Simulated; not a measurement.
# Si2Er2Al, PBEsol with spin-orbit coupling: a self-consistent calculation at fixed positions

Program: an electronic-structure code (development build), plane waves with its own PAW datasets. The cell matches entry 1526750 of the Crystallography Open Database, at 1.046 times its volume per atom.

## Input

Lengths are in Å, energies in eV and positions fractional. Keys for the starting density, mixing and convergence are left out.

```yaml
crystal:
  lattice:
    - [-4.32886835, 2.90266129, 2.03577101]
    - [4.32886835, -2.90266129, 2.03577101]
    - [4.32886835, 2.90266129, -2.03577101]
  atoms:
    - { symbol: Si, position: [0.79, 0.5, 0.29] }
    - { symbol: Si, position: [0.21, 0.5, 0.71] }
    - { symbol: Er, position: [0.5, 0.21218, 0.71218], spin: 3, spin_axis: [-0.77364, 0.51876, 0.36383] }
    - { symbol: Er, position: [0.5, 0.78782, 0.28782], spin: 3, spin_axis: [-0.77364, 0.51876, 0.36383] }
    - { symbol: Al, position: [0.0, 0.0, 0.0] }
kpoints:
  mp_grid: { grid: [5, 5, 4], shift: [0.0, 0.5, 0.0] }
magnetization:
  noncollinear: true
  spin_orbit: true
scf:
  occupations: { method: methfessel_paxton, width: 0.1888 }
hamiltonian:
  pseudopotentials: { kind: paw_fr }
  xc: pbesol
basis:
  ecutwfc: 420
```

## Result

- Free energy: -25745.5021 eV per cell, -5149.1004 eV per atom (its zero depends on the PAW datasets)
- Energy extrapolated to zero smearing: -25745.4997 eV per cell
- Valence electrons: 55
- k-points at the start of the run: 51
- Spin: spinor wavefunctions
- Total spin moment of the cell: about (-0.1, 1.8, 4.3) μB

Electrons near each atom are the smooth valence density's integral over a sphere (radii in Å: Si 1.40, Er 1.40, Al 1.40). The spheres may overlap, only waves up to 11 Å⁻¹ are summed, and the values aren't ionic charges. The spin moments are the program's own, under a smooth weight round each atom that overlaps its neighbours', so an atom can show some of a neighbour's spin and they needn't add up to the total.

| Atom | Electrons | Spin moment (x, y, z), μB |
|---|---|---|
| Si 1 | 3.43 | 0.00, 0.00, 0.00 |
| Si 2 | 3.43 | 0.00, 0.00, 0.00 |
| Er 3 | 19.96 | -0.05, 0.84, 2.08 |
| Er 4 | 19.96 | -0.05, 0.84, 2.08 |
| Al 5 | 2.10 | 0.00, 0.00, -0.01 |

Long-wave Fourier components of the smooth valence density, as its integral over the cell times exp(-iG·r), in electrons:

| h k l | d, Å | Re | Im |
|---|---|---|---|
| 0 0 1 | 4.822 | -8.21 | 0.00 |
| 1 -1 0 | 4.822 | -8.21 | 0.00 |
| 1 -1 -1 | 4.329 | -25.4 | 0.00 |
| 0 1 0 | 3.684 | 5.14 | 0.00 |
| 1 0 -1 | 3.684 | 5.15 | 0.00 |
| 0 1 -1 | 3.333 | -29.3 | 0.00 |
| 1 0 0 | 3.333 | -29.3 | 0.00 |
| 1 -1 1 | 2.903 | 26.9 | 0.00 |
| 1 0 -2 | 2.641 | 24.0 | 0.00 |
| 0 1 1 | 2.641 | 24.0 | 0.00 |
| 1 -2 0 | 2.641 | 24.0 | 0.00 |
| 2 -1 -1 | 2.641 | 24.0 | 0.00 |
| 1 -1 -2 | 2.584 | 16.8 | 0.00 |
| 2 -2 -1 | 2.584 | 16.8 | 0.00 |

This state isn't known to be the ground state. An open f shell has many self-consistent states, and a run often ends in a higher one.
